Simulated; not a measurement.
# Sr2MoFeO6, a composed functional +U: a self-consistent calculation at fixed positions

Program: an electronic-structure code (development build), plane waves with its own PAW datasets. The cell matches entry 1526639 of the Crystallography Open Database, at 1.006 times its volume per atom.

## Input

Lengths are in Å, energies in eV and positions fractional. Keys for the starting density, mixing and convergence are left out.

```yaml
crystal:
  lattice:
    - [0.0, 5.584413, 0.0]
    - [5.584413, 0.0, 0.0]
    - [2.792206, 2.792206, -3.962018]
  atoms:
    - { symbol: Sr, position: [0.75, 0.25, 0.5] }
    - { symbol: Sr, position: [0.25, 0.75, 0.5] }
    - { symbol: Mo, position: [0.5, 0.5, 0.0] }
    - { symbol: Fe, position: [0.0, 0.0, 0.0] }
    - { symbol: O, position: [0.235, 0.235, 0.53] }
    - { symbol: O, position: [0.765, 0.765, 0.47] }
    - { symbol: O, position: [0.248, 0.248, 0.0] }
    - { symbol: O, position: [0.248, 0.752, 0.0] }
    - { symbol: O, position: [0.752, 0.752, 0.0] }
    - { symbol: O, position: [0.752, 0.248, 0.0] }
kpoints:
  mp_grid: { grid: [4, 4, 5], shift: [0.0, 0.0, 0.5] }
magnetization:
  spin_polarized: false
scf:
  occupations: { method: fermi_dirac }
  lower_state_search: "off"
hamiltonian:
  pseudopotentials: { kind: paw }
  xc:
    exchange: { pbe: { weight: 1.0, kappa: 1.268, mu: 0.1507 } }
    correlation: pbesol
  hubbard:
    projectors: all-electron-ortho-atomic
    sites: [{ species: Fe, l: d, u_eff: 2.42 }]
basis:
  ecutwfc: 420
```

## Result

- Free energy: -19793.4734 eV per cell, -1979.3473 eV per atom (its zero depends on the PAW datasets)
- Energy extrapolated to zero smearing: -19793.4541 eV per cell
- Valence electrons: 86
- k-points at the start of the run: 27
- Spin: not polarised

Electrons near each atom are the smooth valence density's integral over a sphere (radii in Å: Sr 1.40, Mo 1.40, Fe 1.40, O 0.95). The spheres may overlap, only waves up to 11 Å⁻¹ are summed, and the values aren't ionic charges.

| Atom | Electrons |
|---|---|
| Sr 1 | 8.02 |
| Sr 2 | 8.02 |
| Mo 3 | 13.04 |
| Fe 4 | 16.87 |
| O 5 | 5.68 |
| O 6 | 5.68 |
| O 7 | 5.68 |
| O 8 | 5.68 |
| O 9 | 5.68 |
| O 10 | 5.68 |

Eigenvalues of the Hubbard occupation matrices (for one spin):

- Fe 4 3d: 0.24 0.27 0.90 0.90 0.93

Long-wave Fourier components of the smooth valence density, as its integral over the cell times exp(-iG·r), in electrons:

| h k l | d, Å | Re | Im |
|---|---|---|---|
| 0 1 1 | 4.565 | 4.48 | 0.00 |
| 1 0 1 | 4.565 | 4.48 | 0.00 |
| 0 1 0 | 4.565 | 4.48 | 0.00 |
| 1 0 0 | 4.565 | 4.48 | 0.00 |
| 0 0 1 | 3.962 | 20.5 | 0.00 |
| 1 1 1 | 3.949 | 20.4 | 0.00 |
| 1 -1 0 | 3.949 | 20.4 | 0.00 |
| 1 1 2 | 2.797 | 17.9 | 0.00 |
| 1 -1 1 | 2.797 | 17.9 | 0.00 |
| 1 -1 -1 | 2.797 | 17.9 | 0.00 |
| 1 1 0 | 2.797 | 17.9 | 0.00 |
| 0 2 1 | 2.792 | 17.7 | 0.00 |
| 2 0 1 | 2.792 | 17.7 | 0.00 |
| 1 0 2 | 2.388 | 2.16 | 0.00 |

This state isn't known to be the ground state.
